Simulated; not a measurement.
# Ag3SI, r2SCAN: a self-consistent calculation at fixed positions

Program: an electronic-structure code (development build), plane waves with its own PAW datasets. The cell is strained, with displaced atoms. It was generated, and needn't be a real material.

## Input

Lengths are in Å, energies in eV and positions fractional. Keys for the starting density, mixing and convergence are left out.

```yaml
crystal:
  lattice:
    - [4.757824, 0.02001, 0.005416]
    - [0.02001, 4.778653, -0.000731]
    - [0.005416, -0.000731, 4.747593]
  atoms:
    - { symbol: Ag, position: [0.523697, 0.509289, 0.987295] }
    - { symbol: Ag, position: [0.039719, 0.528094, 0.540773] }
    - { symbol: Ag, position: [0.496281, 0.999749, 0.521602] }
    - { symbol: S, position: [0.49174, 0.513001, 0.504371] }
    - { symbol: I, position: [0.011558, 0.987285, 0.972956] }
kpoints:
  mp_grid: { grid: [4, 4, 4], shift: [0.0, 0.5, 0.5] }
magnetization:
  spin_polarized: false
scf:
  occupations: { method: fermi_dirac }
  lower_state_search: "off"
hamiltonian:
  pseudopotentials: { kind: paw }
  xc: r2scan
basis:
  ecutwfc: 500
```

## Result

- Free energy: -31245.4764 eV per cell, -6249.0953 eV per atom (its zero depends on the PAW datasets)
- Energy extrapolated to zero smearing: -31245.4764 eV per cell
- Valence electrons: 80
- k-points at the start of the run: 32
- Spin: not polarised

Electrons near each atom are the smooth valence density's integral over a sphere (radii in Å: Ag 1.40, S 1.32, I 1.40). The spheres may overlap, only waves up to 11 Å⁻¹ are summed, and the values aren't ionic charges.

| Atom | Electrons |
|---|---|
| Ag 1 | 18.12 |
| Ag 2 | 18.21 |
| Ag 3 | 18.11 |
| S 4 | 5.90 |
| I 5 | 15.12 |

Long-wave Fourier components of the smooth valence density, as the integral over the cell of the density times exp(-iG·r), in electrons:

| h k l | d, Å | Re | Im |
|---|---|---|---|
| 0 1 0 | 4.779 | -6.45 | 5.19 |
| 1 0 0 | 4.758 | -7.05 | -3.17 |
| 0 0 1 | 4.748 | -6.27 | 9.85 |
| 1 1 0 | 3.386 | 1.59 | 2.50 |
| 0 1 -1 | 3.369 | 0.77 | -0.07 |
| 0 1 1 | 3.367 | -0.90 | -1.79 |
| 1 0 1 | 3.365 | 2.22 | 7.18 |
| 1 -1 0 | 3.357 | 0.43 | -1.77 |
| 1 0 -1 | 3.357 | 0.45 | 2.77 |
| 1 1 1 | 2.758 | 39.7 | -8.52 |
| 1 1 -1 | 2.755 | 41.7 | -5.00 |
| 1 -1 1 | 2.744 | 41.8 | -5.38 |
| 1 -1 -1 | 2.739 | 41.5 | -1.35 |
| 0 2 0 | 2.389 | 40.0 | -3.73 |

This state isn't known to be the ground state.
